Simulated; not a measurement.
# Se4Cu2O10, PBE: a self-consistent calculation at fixed positions

Program: an electronic-structure code (development build), plane waves with its own PAW datasets. The cell is strained, with displaced atoms. It was generated, and needn't be a real material.

## Input

Lengths are in Å, energies in eV and positions fractional. Keys for the starting density, mixing and convergence are left out.

```yaml
crystal:
  lattice:
    - [0.026444, 4.809898, 0.0018]
    - [5.977222, -2.371318, -0.026668]
    - [2.92057, 0.013483, -7.243908]
  atoms:
    - { symbol: Se, position: [0.195345, 0.27972, 0.16626] }
    - { symbol: Se, position: [0.958585, 0.73759, 0.329145] }
    - { symbol: Se, position: [0.802475, 0.704242, 0.853845] }
    - { symbol: Se, position: [0.063465, 0.272364, 0.673369] }
    - { symbol: Cu, position: [0.504844, 0.991226, 0.480447] }
    - { symbol: Cu, position: [0.496987, 0.994036, 0.995842] }
    - { symbol: O, position: [0.891365, 0.005287, 0.23896] }
    - { symbol: O, position: [0.117317, 0.988007, 0.766607] }
    - { symbol: O, position: [0.392456, 0.242684, 0.337785] }
    - { symbol: O, position: [0.168407, 0.756176, 0.166156] }
    - { symbol: O, position: [0.640141, 0.750645, 0.653066] }
    - { symbol: O, position: [0.831877, 0.239508, 0.841999] }
    - { symbol: O, position: [0.429646, 0.247147, 0.011482] }
    - { symbol: O, position: [0.15685, 0.750488, 0.495458] }
    - { symbol: O, position: [0.616362, 0.736972, 0.000107] }
    - { symbol: O, position: [0.86011, 0.258972, 0.512524] }
kpoints:
  mp_grid: { grid: [4, 3, 3], shift: [0.5, 0.5, 0.5] }
magnetization:
  spin_polarized: false
scf:
  occupations: { method: fermi_dirac }
  lower_state_search: "off"
hamiltonian:
  pseudopotentials: { kind: paw }
  xc: pbe
basis:
  ecutwfc: 420
```

## Result

- Free energy: -40784.4402 eV per cell, -2549.0275 eV per atom (its zero depends on the PAW datasets)
- Energy extrapolated to zero smearing: -40784.3723 eV per cell
- Valence electrons: 162
- k-points at the start of the run: 18
- Spin: not polarised

Electrons near each atom are the smooth valence density's integral over a sphere (radii in Å: Se 1.40, Cu 1.40, O 0.95). The spheres may overlap, only waves up to 11 Å⁻¹ are summed, and the values aren't ionic charges.

| Atom | Electrons |
|---|---|
| Se 1 | 16.70 |
| Se 2 | 17.47 |
| Se 3 | 16.96 |
| Se 4 | 17.08 |
| Cu 5 | 19.25 |
| Cu 6 | 19.64 |
| O 7 | 5.87 |
| O 8 | 5.77 |
| O 9 | 5.84 |
| O 10 | 5.97 |
| O 11 | 5.72 |
| O 12 | 5.88 |
| O 13 | 5.75 |
| O 14 | 5.90 |
| O 15 | 5.94 |
| O 16 | 5.87 |

Long-wave Fourier components of the smooth valence density, as its integral over the cell times exp(-iG·r), in electrons:

| h k l | d, Å | Re | Im |
|---|---|---|---|
| 0 0 1 | 7.231 | 3.27 | -3.04 |
| 0 1 0 | 5.546 | 36.0 | 1.57 |
| 0 1 1 | 5.522 | 0.75 | -3.28 |
| 1 0 0 | 4.430 | 2.87 | 0.07 |
| 1 -1 0 | 4.396 | -2.57 | -1.61 |
| 1 0 1 | 4.059 | -33.5 | 3.94 |
| 1 -1 -1 | 4.035 | 29.6 | -4.36 |
| 0 1 -1 | 3.767 | -2.45 | 3.12 |
| 0 1 2 | 3.745 | -1.17 | 8.97 |
| 0 0 2 | 3.616 | 10.3 | 5.02 |
| 1 0 -1 | 3.548 | 5.58 | 0.39 |
| 1 -1 1 | 3.528 | 0.59 | -1.57 |
| 1 1 1 | 3.070 | 18.9 | -0.62 |
| 1 -2 -1 | 3.038 | -21.3 | -1.40 |

This state isn't known to be the ground state.
